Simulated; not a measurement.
# Er2OsIn, PBE: a self-consistent calculation at fixed positions

Program: an electronic-structure code (development build), plane waves with its own PAW datasets. The cell is a known structure type with other elements put in, then strained and with its atoms displaced. It was generated, and needn't be a real material.

## Input

Lengths are in Å, energies in eV and positions fractional. Keys for the starting density, mixing and convergence are left out.

```yaml
crystal:
  lattice:
    - [3.543067, 0.030375, 0.054699]
    - [0.030375, 3.509023, -0.024741]
    - [0.119125, -0.053882, 7.709008]
  atoms:
    - { symbol: Er, position: [0.465686, 0.473055, 0.217219] }
    - { symbol: Er, position: [0.480923, 0.483803, 0.777619] }
    - { symbol: Os, position: [0.971321, 0.994737, 0.997877] }
    - { symbol: In, position: [0.005656, 0.003362, 0.498689] }
kpoints:
  mp_grid: { grid: [5, 5, 3], shift: [0.5, 0.0, 0.5] }
magnetization:
  spin_polarized: false
scf:
  occupations: { method: fermi_dirac }
  lower_state_search: "off"
hamiltonian:
  pseudopotentials: { kind: paw }
  xc: pbe
basis:
  ecutwfc: 420
```

## Result

- Free energy: -41155.2090 eV per cell, -10288.8023 eV per atom (its zero depends on the PAW datasets)
- Energy extrapolated to zero smearing: -41154.6663 eV per cell
- Valence electrons: 73
- k-points at the start of the run: 38
- Spin: not polarised

Electrons near each atom are the smooth valence density's integral over a sphere (radii in Å: Er 1.40, Os 1.40, In 1.40). The spheres may overlap, only waves up to 11 Å⁻¹ are summed, and the values aren't ionic charges.

| Atom | Electrons |
|---|---|
| Er 1 | 20.07 |
| Er 2 | 20.07 |
| Os 3 | 14.63 |
| In 4 | 11.48 |

Long-wave Fourier components of the smooth valence density, as its integral over the cell times exp(-iG·r), in electrons:

| h k l | d, Å | Re | Im |
|---|---|---|---|
| 0 0 1 | 7.706 | 10.6 | 0.22 |
| 0 0 2 | 3.853 | -10.6 | -0.56 |
| 1 0 0 | 3.541 | -12.5 | -3.75 |
| 0 1 0 | 3.508 | -12.5 | -4.16 |
| 1 0 1 | 3.256 | -5.50 | 0.81 |
| 0 1 -1 | 3.211 | -3.00 | -0.14 |
| 1 0 -1 | 3.181 | -2.64 | 1.31 |
| 0 1 1 | 3.176 | -4.96 | -0.47 |
| 1 0 2 | 2.649 | 38.1 | 6.30 |
| 0 1 -2 | 2.613 | 38.9 | 2.35 |
| 0 1 2 | 2.576 | 37.5 | 4.40 |
| 0 0 3 | 2.568 | -13.0 | -0.55 |
| 1 0 -2 | 2.568 | 38.2 | 4.13 |
| 1 1 0 | 2.515 | 37.8 | 8.80 |

This state isn't known to be the ground state.
